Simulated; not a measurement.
# Sb2Rb2Mn2, PBE with spin-orbit coupling: a self-consistent calculation at fixed positions

Program: an electronic-structure code (development build), plane waves with its own PAW datasets. The cell matches entry 1538916 of the Crystallography Open Database, at 0.990 times its volume per atom.

## Input

Lengths are in Å, energies in eV and positions fractional. Keys for the starting density, mixing and convergence are left out.

```yaml
crystal:
  lattice:
    - [4.717501, 0.0, 0.0]
    - [0.0, 4.717501, 0.0]
    - [0.0, 0.0, 8.43686]
  atoms:
    - { symbol: Sb, position: [0.0, 0.5, 0.178] }
    - { symbol: Sb, position: [0.5, 0.0, 0.822] }
    - { symbol: Rb, position: [0.0, 0.5, 0.646] }
    - { symbol: Rb, position: [0.5, 0.0, 0.354] }
    - { symbol: Mn, position: [0.0, 0.0, 0.0] }
    - { symbol: Mn, position: [0.5, 0.5, 0.0] }
kpoints:
  mp_grid: { grid: [4, 4, 2], shift: [0.5, 0.5, 0.0] }
magnetization:
  noncollinear: true
  spin_orbit: true
scf:
  occupations: { method: fermi_dirac, width: 0.0682 }
hamiltonian:
  pseudopotentials: { kind: paw_fr }
  xc: pbe
basis:
  ecutwfc: 420
```

## Result

- Free energy: -27305.3906 eV per cell, -4550.8984 eV per atom (its zero depends on the PAW datasets)
- Energy extrapolated to zero smearing: -27305.2862 eV per cell
- Valence electrons: 78
- k-points at the start of the run: 6
- Spin: spinor wavefunctions, with every site's spin moment under 0.01 μB

Electrons near each atom are the smooth valence density's integral over a sphere (radii in Å: Sb 1.40, Rb 1.40, Mn 1.40). The spheres may overlap, only waves up to 11 Å⁻¹ are summed, and the values aren't ionic charges.

| Atom | Electrons |
|---|---|
| Sb 1 | 13.14 |
| Sb 2 | 13.14 |
| Rb 3 | 7.48 |
| Rb 4 | 7.48 |
| Mn 5 | 14.09 |
| Mn 6 | 14.09 |

Long-wave Fourier components of the smooth valence density, as its integral over the cell times exp(-iG·r), in electrons:

| h k l | d, Å | Re | Im |
|---|---|---|---|
| 0 0 1 | 8.437 | 31.1 | 0.00 |
| 0 0 2 | 4.218 | 7.35 | 0.00 |
| 0 1 1 | 4.117 | 0.00 | 10.9 |
| 0 1 -1 | 4.117 | 0.00 | -10.9 |
| 1 0 1 | 4.117 | 0.00 | -10.9 |
| 1 0 -1 | 4.117 | 0.00 | 10.9 |
| 1 1 0 | 3.336 | -6.78 | 0.00 |
| 1 -1 0 | 3.336 | -6.78 | 0.00 |
| 0 1 2 | 3.145 | 0.00 | 22.9 |
| 0 1 -2 | 3.145 | 0.00 | -22.9 |
| 1 0 2 | 3.145 | 0.00 | -22.9 |
| 1 0 -2 | 3.145 | 0.00 | 22.9 |
| 1 1 1 | 3.102 | 18.6 | 0.00 |
| 1 1 -1 | 3.102 | 18.6 | 0.00 |

A later search on this cell and these settings reached a state 565 meV per atom lower, so the state above isn't the ground state.
